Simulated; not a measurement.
# Cr2V4Se8, r2SCAN: a self-consistent calculation at fixed positions

Program: an electronic-structure code (development build), plane waves with its own PAW datasets. The cell is a known structure type with other elements put in, at an estimated volume. It was generated, and needn't be a real material.

## Input

Lengths are in Å, energies in eV and positions fractional. Keys for the starting density, mixing and convergence are left out.

```yaml
crystal:
  lattice:
    - [0.0, 5.29652607, 5.29652607]
    - [5.29652607, 0.0, 5.29652607]
    - [5.29652607, 5.29652607, 0.0]
  atoms:
    - { symbol: Cr, position: [0.125, 0.125, 0.125] }
    - { symbol: Cr, position: [0.875, 0.875, 0.875] }
    - { symbol: V, position: [0.5, 0.5, 0.5] }
    - { symbol: V, position: [0.0, 0.5, 0.5] }
    - { symbol: V, position: [0.5, 0.5, 0.0] }
    - { symbol: V, position: [0.5, 0.0, 0.5] }
    - { symbol: Se, position: [0.2642, 0.2642, 0.2642] }
    - { symbol: Se, position: [0.2926, 0.7358, 0.7358] }
    - { symbol: Se, position: [0.2642, 0.2642, 0.7074] }
    - { symbol: Se, position: [0.7358, 0.2926, 0.7358] }
    - { symbol: Se, position: [0.7074, 0.2642, 0.2642] }
    - { symbol: Se, position: [0.7358, 0.7358, 0.7358] }
    - { symbol: Se, position: [0.2642, 0.7074, 0.2642] }
    - { symbol: Se, position: [0.7358, 0.7358, 0.2926] }
kpoints:
  mp_grid: { grid: [3, 3, 3], shift: [0.0, 0.0, 0.0] }
magnetization:
  spin_polarized: false
scf:
  occupations: { method: gaussian, width: 0.0182 }
  lower_state_search: "off"
hamiltonian:
  pseudopotentials: { kind: paw }
  xc: r2scan
basis:
  ecutwfc: 500
```

## Result

- Free energy: -62261.1113 eV per cell, -4447.2222 eV per atom (its zero depends on the PAW datasets)
- Energy extrapolated to zero smearing: -62261.1081 eV per cell
- Valence electrons: 208
- k-points at the start of the run: 4
- Spin: not polarised

Electrons near each atom are the smooth valence density's integral over a sphere (radii in Å: Cr 1.40, V 1.40, Se 1.40). The spheres may overlap, only waves up to 11 Å⁻¹ are summed, and the values aren't ionic charges.

| Atom | Electrons |
|---|---|
| Cr 1 | 13.01 |
| Cr 2 | 13.01 |
| V 3 | 12.23 |
| V 4 | 12.23 |
| V 5 | 12.23 |
| V 6 | 12.23 |
| Se 7 | 15.24 |
| Se 8 | 15.24 |
| Se 9 | 15.24 |
| Se 10 | 15.24 |
| Se 11 | 15.24 |
| Se 12 | 15.24 |
| Se 13 | 15.24 |
| Se 14 | 15.24 |

Long-wave Fourier components of the smooth valence density, as the integral over the cell of the density times exp(-iG·r), in electrons:

| h k l | d, Å | Re | Im |
|---|---|---|---|
| 0 1 0 | 6.116 | -20.5 | 0.00 |
| 1 0 0 | 6.116 | -20.5 | 0.00 |
| 1 1 1 | 6.116 | 20.5 | 0.00 |
| 0 0 1 | 6.116 | -20.5 | 0.00 |
| 1 -1 0 | 3.745 | 24.1 | 0.00 |
| 0 1 -1 | 3.745 | 24.1 | 0.00 |
| 1 0 -1 | 3.745 | 24.1 | 0.00 |
| 1 2 1 | 3.745 | -24.1 | 0.00 |
| 2 1 1 | 3.745 | -24.1 | 0.00 |
| 1 1 2 | 3.745 | -24.1 | 0.00 |
| 0 2 1 | 3.194 | -26.9 | 0.00 |
| 2 0 1 | 3.194 | -26.9 | 0.00 |
| 1 -1 1 | 3.194 | 26.9 | 0.00 |
| 1 -1 -1 | 3.194 | 26.9 | 0.00 |

This state isn't known to be the ground state. Spin polarisation was switched off, and a magnetic state may lie much lower.
